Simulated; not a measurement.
# Yb8Tl4, a composed functional +U: a self-consistent calculation at fixed positions

Program: an electronic-structure code (development build), plane waves with its own PAW datasets. The cell matches entry 1523406 of the Crystallography Open Database, at 0.961 times its volume per atom.

## Input

Lengths are in Å, energies in eV and positions fractional. Keys for the starting density, mixing and convergence are left out.

```yaml
crystal:
  lattice:
    - [7.12200864, 0.0, 0.0]
    - [0.0, 5.20063538, 0.0]
    - [0.0, 0.0, 9.69173436]
  atoms:
    - { symbol: Yb, position: [0.1693, 0.25, 0.0672] }
    - { symbol: Yb, position: [0.3307, 0.75, 0.5672] }
    - { symbol: Yb, position: [0.6693, 0.25, 0.4328] }
    - { symbol: Yb, position: [0.8307, 0.75, 0.9328] }
    - { symbol: Yb, position: [0.0318, 0.25, 0.6991] }
    - { symbol: Yb, position: [0.4682, 0.75, 0.1991] }
    - { symbol: Yb, position: [0.5318, 0.25, 0.8009] }
    - { symbol: Yb, position: [0.9682, 0.75, 0.3009] }
    - { symbol: Tl, position: [0.2271, 0.25, 0.3888] }
    - { symbol: Tl, position: [0.2729, 0.75, 0.8888] }
    - { symbol: Tl, position: [0.7271, 0.25, 0.1112] }
    - { symbol: Tl, position: [0.7729, 0.75, 0.6112] }
kpoints:
  mp_grid: { grid: [3, 4, 2], shift: [0.5, 0.5, 0.0] }
magnetization:
  spin_polarized: false
scf:
  occupations: { method: fermi_dirac }
hamiltonian:
  pseudopotentials: { kind: paw }
  xc: { exchange: pbe, correlation: pbe }
  hubbard:
    projectors: all-electron-ortho-atomic
    sites: [{ species: Yb, l: f, u_eff: 6.03 }]
basis:
  ecutwfc: 420
```

## Result

- Free energy: -156137.5189 eV per cell, -13011.4599 eV per atom (its zero depends on the PAW datasets)
- Energy extrapolated to zero smearing: -156137.3499 eV per cell
- Valence electrons: 244
- k-points at the start of the run: 8
- Spin: not polarised

Electrons near each atom are the smooth valence density's integral over a sphere (radii in Å: Yb 1.40, Tl 1.40). The spheres may overlap, only waves up to 11 Å⁻¹ are summed, and the values aren't ionic charges.

| Atom | Electrons |
|---|---|
| Yb 1 | 22.13 |
| Yb 2 | 22.13 |
| Yb 3 | 22.13 |
| Yb 4 | 22.13 |
| Yb 5 | 22.08 |
| Yb 6 | 22.08 |
| Yb 7 | 22.08 |
| Yb 8 | 22.08 |
| Tl 9 | 11.43 |
| Tl 10 | 11.43 |
| Tl 11 | 11.43 |
| Tl 12 | 11.43 |

Eigenvalues of the Hubbard occupation matrices (for one spin):

- Yb 1 4f: 0.99 0.99 0.99 0.99 1.00 1.00 1.00
- Yb 2 4f: 0.99 0.99 0.99 0.99 1.00 1.00 1.00
- Yb 3 4f: 0.99 0.99 0.99 0.99 1.00 1.00 1.00
- Yb 4 4f: 0.99 0.99 0.99 0.99 1.00 1.00 1.00
- Yb 5 4f: 0.99 0.99 0.99 1.00 1.00 1.00 1.00
- Yb 6 4f: 0.99 0.99 0.99 1.00 1.00 1.00 1.00
- Yb 7 4f: 0.99 0.99 0.99 1.00 1.00 1.00 1.00
- Yb 8 4f: 0.99 0.99 0.99 1.00 1.00 1.00 1.00

Long-wave Fourier components of the smooth valence density, as its integral over the cell times exp(-iG·r), in electrons:

| h k l | d, Å | Re | Im |
|---|---|---|---|
| 1 0 1 | 5.739 | 6.68 | 0.00 |
| 1 0 -1 | 5.739 | 6.68 | 0.00 |
| 0 0 2 | 4.846 | -4.26 | 0.00 |
| 0 1 1 | 4.583 | 17.9 | 0.00 |
| 0 1 -1 | 4.583 | -17.9 | 0.00 |
| 1 0 2 | 4.006 | -23.5 | 0.00 |
| 1 0 -2 | 4.006 | 23.5 | 0.00 |
| 1 1 1 | 3.854 | -28.5 | 0.00 |
| 1 1 -1 | 3.854 | -28.5 | 0.00 |
| 1 -1 1 | 3.854 | 28.5 | 0.00 |
| 1 -1 -1 | 3.854 | 28.5 | 0.00 |
| 2 0 0 | 3.561 | -3.15 | 0.00 |
| 2 0 1 | 3.342 | -4.15 | 0.00 |
| 2 0 -1 | 3.342 | 4.15 | 0.00 |

This state isn't known to be the ground state.
